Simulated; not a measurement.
# As3Li5AlMg4, PBE: a self-consistent calculation at fixed positions

Program: an electronic-structure code (development build), plane waves with its own PAW datasets. The cell is a stack of two films. It was generated, and needn't be a real material.

## Input

Lengths are in Å, energies in eV and positions fractional. Keys for the starting density, mixing and convergence are left out.

```yaml
crystal:
  lattice:
    - [6.239084, 0.003596, 0.172073]
    - [-2.085262, -4.611918, -0.196408]
    - [0.23815, 0.26109, 8.638047]
  atoms:
    - { symbol: As, position: [0.517072, 0.04667, 0.310983] }
    - { symbol: As, position: [0.111245, 0.844065, 0.241221] }
    - { symbol: Li, position: [0.878671, 0.208739, 0.040958] }
    - { symbol: Li, position: [0.93098, 0.24422, 0.376861] }
    - { symbol: Li, position: [0.702382, 0.632271, 0.175765] }
    - { symbol: Li, position: [0.327058, 0.43466, 0.444709] }
    - { symbol: Li, position: [0.298999, 0.420803, 0.107635] }
    - { symbol: Al, position: [0.773195, 0.951059, 0.860737] }
    - { symbol: As, position: [0.119262, 0.612953, 0.728451] }
    - { symbol: Mg, position: [0.39285, 0.864052, 0.538323] }
    - { symbol: Mg, position: [0.370228, 0.872736, 0.929997] }
    - { symbol: Mg, position: [0.664019, 0.514009, 0.801879] }
    - { symbol: Mg, position: [0.021334, 0.156946, 0.667013] }
kpoints:
  mp_grid: { grid: [3, 4, 2], shift: [0.5, 0.0, 0.0] }
magnetization:
  spin_polarized: false
scf:
  occupations: { method: fermi_dirac, width: 0.046 }
  lower_state_search: "off"
hamiltonian:
  pseudopotentials: { kind: paw }
  xc: pbe
basis:
  ecutwfc: 420
```

## Result

- Free energy: -23817.8226 eV per cell, -1832.1402 eV per atom (its zero depends on the PAW datasets)
- Energy extrapolated to zero smearing: -23817.8083 eV per cell
- Valence electrons: 103
- k-points at the start of the run: 14
- Spin: not polarised

Electrons near each atom are the smooth valence density's integral over a sphere (radii in Å: As 1.40, Li 1.40, Al 1.40, Mg 1.40). The spheres may overlap, only waves up to 11 Å⁻¹ are summed, and the values aren't ionic charges.

| Atom | Electrons |
|---|---|
| As 1 | 14.23 |
| As 2 | 14.02 |
| Li 3 | 2.92 |
| Li 4 | 2.70 |
| Li 5 | 2.66 |
| Li 6 | 2.78 |
| Li 7 | 2.58 |
| Al 8 | 2.56 |
| As 9 | 14.39 |
| Mg 10 | 9.41 |
| Mg 11 | 9.15 |
| Mg 12 | 9.13 |
| Mg 13 | 9.42 |

Long-wave Fourier components of the smooth valence density, as its integral over the cell times exp(-iG·r), in electrons:

| h k l | d, Å | Re | Im |
|---|---|---|---|
| 0 0 1 | 8.616 | -5.62 | 4.38 |
| 1 0 0 | 5.682 | -0.28 | -19.0 |
| 1 0 1 | 4.800 | -0.58 | 15.8 |
| 1 0 -1 | 4.689 | 0.57 | -4.19 |
| 1 -1 0 | 4.625 | -28.0 | -5.63 |
| 0 1 0 | 4.604 | 13.6 | 16.7 |
| 0 0 2 | 4.308 | -28.2 | 4.40 |
| 1 -1 1 | 4.221 | -6.69 | -3.70 |
| 0 1 -1 | 4.167 | -4.68 | 26.7 |
| 0 1 1 | 3.963 | -8.03 | -18.0 |
| 1 -1 -1 | 3.944 | 17.7 | -7.70 |
| 1 0 2 | 3.476 | -23.5 | -19.8 |
| 1 0 -2 | 3.392 | -10.1 | 18.3 |
| 1 -1 2 | 3.288 | 9.24 | 7.60 |

This state isn't known to be the ground state.
